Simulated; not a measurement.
# Se2B2Fe8, a composed functional: a self-consistent calculation at fixed positions

Program: an electronic-structure code (development build), plane waves with its own PAW datasets. The cell is a known structure type with other elements put in, at an estimated volume. It was generated, and needn't be a real material.

## Input

Lengths are in Å, energies in eV and positions fractional. Keys for the starting density, mixing and convergence are left out.

```yaml
crystal:
  lattice:
    - [4.996354, 0.0, 0.0]
    - [-2.498177, 4.326973, 0.0]
    - [0.0, 0.0, 6.934141]
  atoms:
    - { symbol: Se, position: [0.0, 0.0, 0.0] }
    - { symbol: B, position: [0.3333, 0.6667, 0.5] }
    - { symbol: B, position: [0.6666, 0.3333, 0.5] }
    - { symbol: Fe, position: [0.5, 0.0, 0.285] }
    - { symbol: Fe, position: [0.5, 0.5, 0.285] }
    - { symbol: Fe, position: [0.0, 0.5, 0.285] }
    - { symbol: Fe, position: [0.0, 0.5, 0.715] }
    - { symbol: Fe, position: [0.5, 0.5, 0.715] }
    - { symbol: Fe, position: [0.5, 0.0, 0.715] }
    - { symbol: Se, position: [0.0, 0.0, 0.5] }
    - { symbol: Fe, position: [0.3333, 0.6667, 0.0] }
    - { symbol: Fe, position: [0.6666, 0.3333, 0.0] }
kpoints:
  mp_grid: { grid: [4, 4, 3], shift: [0.0, 0.0, 0.5] }
magnetization:
  spin_polarized: false
scf:
  occupations: { method: fermi_dirac }
  lower_state_search: "off"
hamiltonian:
  pseudopotentials: { kind: paw }
  xc: { exchange: { slater: 0.7, rpbe: 0.3 }, correlation: lyp }
basis:
  ecutwfc: 420
```

## Result

- Free energy: -46423.6661 eV per cell, -3868.6388 eV per atom (its zero depends on the PAW datasets)
- Energy extrapolated to zero smearing: -46423.2111 eV per cell
- Valence electrons: 166
- k-points at the start of the run: 14
- Spin: not polarised

Electrons near each atom are the smooth valence density's integral over a sphere (radii in Å: Se 1.40, B 1.15, Fe 1.40). The spheres may overlap, only waves up to 11 Å⁻¹ are summed, and the values aren't ionic charges.

| Atom | Electrons |
|---|---|
| Se 1 | 14.68 |
| B 2 | 3.13 |
| B 3 | 3.13 |
| Fe 4 | 16.10 |
| Fe 5 | 16.10 |
| Fe 6 | 16.10 |
| Fe 7 | 16.10 |
| Fe 8 | 16.10 |
| Fe 9 | 16.10 |
| Se 10 | 14.71 |
| Fe 11 | 15.79 |
| Fe 12 | 15.79 |

Long-wave Fourier components of the smooth valence density, as its integral over the cell times exp(-iG·r), in electrons:

| h k l | d, Å | Re | Im |
|---|---|---|---|
| 0 0 1 | 6.934 | 5.11 | 0.00 |
| 0 1 0 | 4.327 | -16.5 | 0.00 |
| 1 0 0 | 4.327 | -16.5 | 0.00 |
| 1 -1 0 | 4.327 | -16.5 | 0.00 |
| 0 1 1 | 3.671 | -5.30 | 0.00 |
| 0 1 -1 | 3.671 | -5.30 | 0.00 |
| 1 0 1 | 3.671 | -5.30 | 0.00 |
| 1 0 -1 | 3.671 | -5.30 | 0.00 |
| 1 -1 1 | 3.671 | -5.30 | 0.00 |
| 1 -1 -1 | 3.671 | -5.30 | 0.00 |
| 0 0 2 | 3.467 | -15.5 | 0.00 |
| 0 1 2 | 2.706 | 27.6 | 0.00 |
| 0 1 -2 | 2.706 | 27.6 | 0.00 |
| 1 0 2 | 2.706 | 27.6 | 0.00 |

This state isn't known to be the ground state.
